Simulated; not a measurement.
# AgPd3, r2SCAN +U: a self-consistent calculation at fixed positions

Program: an electronic-structure code (development build), plane waves with its own PAW datasets. The cell is a known structure type with other elements put in, then strained and with its atoms displaced. It was generated, and needn't be a real material.

## Input

Lengths are in Å, energies in eV and positions fractional. Keys for the starting density, mixing and convergence are left out.

```yaml
crystal:
  lattice:
    - [3.89511, 0.027437, 0.045971]
    - [0.027437, 3.826264, 0.018949]
    - [0.045971, 0.018949, 3.819866]
  atoms:
    - { symbol: Ag, position: [0.998233, 0.992637, 0.995255] }
    - { symbol: Pd, position: [0.020445, 0.503411, 0.510526] }
    - { symbol: Pd, position: [0.503411, 0.012362, 0.513893] }
    - { symbol: Pd, position: [0.51836, 0.529354, 0.996926] }
kpoints:
  mp_grid: { grid: [5, 5, 5], shift: [0.5, 0.0, 0.5] }
magnetization:
  spin_polarized: false
scf:
  occupations: { method: fermi_dirac, width: 0.0136 }
  lower_state_search: "off"
hamiltonian:
  pseudopotentials: { kind: paw }
  xc: r2scan
  hubbard:
    projectors: all-electron-ortho-atomic
    sites: [{ species: Pd, l: d, u_eff: 3.46 }]
basis:
  ecutwfc: 500
```

## Result

- Free energy: -28558.7339 eV per cell, -7139.6835 eV per atom (its zero depends on the PAW datasets)
- Energy extrapolated to zero smearing: -28558.7323 eV per cell
- Valence electrons: 73
- k-points at the start of the run: 63
- Spin: not polarised

Electrons near each atom are the smooth valence density's integral over a sphere (radii in Å: Ag 1.40, Pd 1.40). The spheres may overlap, only waves up to 11 Å⁻¹ are summed, and the values aren't ionic charges.

| Atom | Electrons |
|---|---|
| Ag 1 | 18.37 |
| Pd 2 | 17.53 |
| Pd 3 | 17.54 |
| Pd 4 | 17.54 |

Eigenvalues of the Hubbard occupation matrices (for one spin):

- Pd 2 4d: 0.94 0.94 0.97 0.98 0.98
- Pd 3 4d: 0.94 0.95 0.97 0.98 0.98
- Pd 4 4d: 0.94 0.94 0.97 0.98 0.98

Long-wave Fourier components of the smooth valence density, as its integral over the cell times exp(-iG·r), in electrons:

| h k l | d, Å | Re | Im |
|---|---|---|---|
| 1 0 0 | 3.894 | 0.89 | 0.28 |
| 0 1 0 | 3.826 | 1.09 | 2.42 |
| 0 0 1 | 3.819 | 0.98 | 2.80 |
| 1 0 1 | 2.760 | 1.10 | 2.46 |
| 1 1 0 | 2.748 | 0.59 | 0.16 |
| 0 1 1 | 2.716 | 1.14 | 3.49 |
| 1 -1 0 | 2.710 | 0.96 | 0.88 |
| 1 0 -1 | 2.695 | 1.01 | 2.59 |
| 0 1 -1 | 2.690 | 1.13 | 2.73 |
| 1 1 1 | 2.256 | 35.4 | -5.10 |
| 1 -1 1 | 2.220 | 35.3 | -1.04 |
| 1 1 -1 | 2.206 | 34.7 | -3.24 |
| 1 -1 -1 | 2.200 | 34.9 | 0.68 |
| 2 0 0 | 1.947 | 29.1 | -3.58 |

This state isn't known to be the ground state.
